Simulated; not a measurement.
# K4HgP2Ni, PBEsol: a self-consistent calculation at fixed positions

Program: an electronic-structure code (development build), plane waves with its own PAW datasets. The cell is a crystal's, with a point defect. It was generated, and needn't be a real material.

## Input

Lengths are in Å, energies in eV and positions fractional. Keys for the starting density, mixing and convergence are left out.

```yaml
crystal:
  lattice:
    - [2.832709, 4.97098, -0.006683]
    - [-2.824529, 4.966257, 0.005804]
    - [-0.022526, -3.313213, 9.074655]
  atoms:
    - { symbol: K, position: [0.321019, 0.41392, 0.144292] }
    - { symbol: K, position: [0.646271, 0.582083, 0.832969] }
    - { symbol: Hg, position: [0.031479, 0.980974, 0.022046] }
    - { symbol: P, position: [0.050003, 0.115586, 0.244975] }
    - { symbol: P, position: [0.886098, 0.977299, 0.735402] }
    - { symbol: K, position: [0.205968, 0.205308, 0.618364] }
    - { symbol: K, position: [0.8139, 0.776303, 0.391948] }
    - { symbol: Ni, position: [0.443694, 0.501554, 0.505858] }
kpoints:
  mp_grid: { grid: [4, 4, 2], shift: [0.5, 0.5, 0.0] }
magnetization:
  spin_polarized: false
scf:
  occupations: { method: fermi_dirac, width: 0.1389 }
  lower_state_search: "off"
hamiltonian:
  pseudopotentials: { kind: paw }
  xc: pbesol
basis:
  ecutwfc: 420
```

## Result

- Free energy: -27014.7776 eV per cell, -3376.8472 eV per atom (its zero depends on the PAW datasets)
- Energy extrapolated to zero smearing: -27014.5155 eV per cell
- Valence electrons: 84
- k-points at the start of the run: 16
- Spin: not polarised

Electrons near each atom are the smooth valence density's integral over a sphere (radii in Å: K 1.40, Hg 1.40, P 1.39, Ni 1.38). The spheres may overlap, only waves up to 11 Å⁻¹ are summed, and the values aren't ionic charges.

| Atom | Electrons |
|---|---|
| K 1 | 7.85 |
| K 2 | 7.87 |
| Hg 3 | 18.95 |
| P 4 | 4.88 |
| P 5 | 4.19 |
| K 6 | 7.85 |
| K 7 | 7.86 |
| Ni 8 | 17.04 |

Long-wave Fourier components of the smooth valence density, as its integral over the cell times exp(-iG·r), in electrons:

| h k l | d, Å | Re | Im |
|---|---|---|---|
| 0 0 1 | 9.074 | -2.40 | -0.89 |
| 1 1 -1 | 4.888 | -0.05 | -6.26 |
| 1 0 0 | 4.838 | 4.54 | -8.60 |
| 0 1 0 | 4.838 | -2.35 | 0.35 |
| 1 1 0 | 4.667 | 24.1 | 3.82 |
| 1 0 -1 | 4.633 | 28.0 | 6.07 |
| 0 1 -1 | 4.616 | 22.4 | 2.67 |
| 0 0 2 | 4.537 | 21.4 | -7.24 |
| 1 1 -2 | 4.013 | 18.5 | 10.6 |
| 0 1 1 | 3.990 | 22.4 | -1.20 |
| 1 0 1 | 3.980 | 18.1 | -3.55 |
| 1 1 1 | 3.670 | 17.1 | -6.08 |
| 1 0 -2 | 3.657 | 19.4 | -5.80 |
| 0 1 -2 | 3.641 | 14.9 | 6.74 |

This state isn't known to be the ground state.
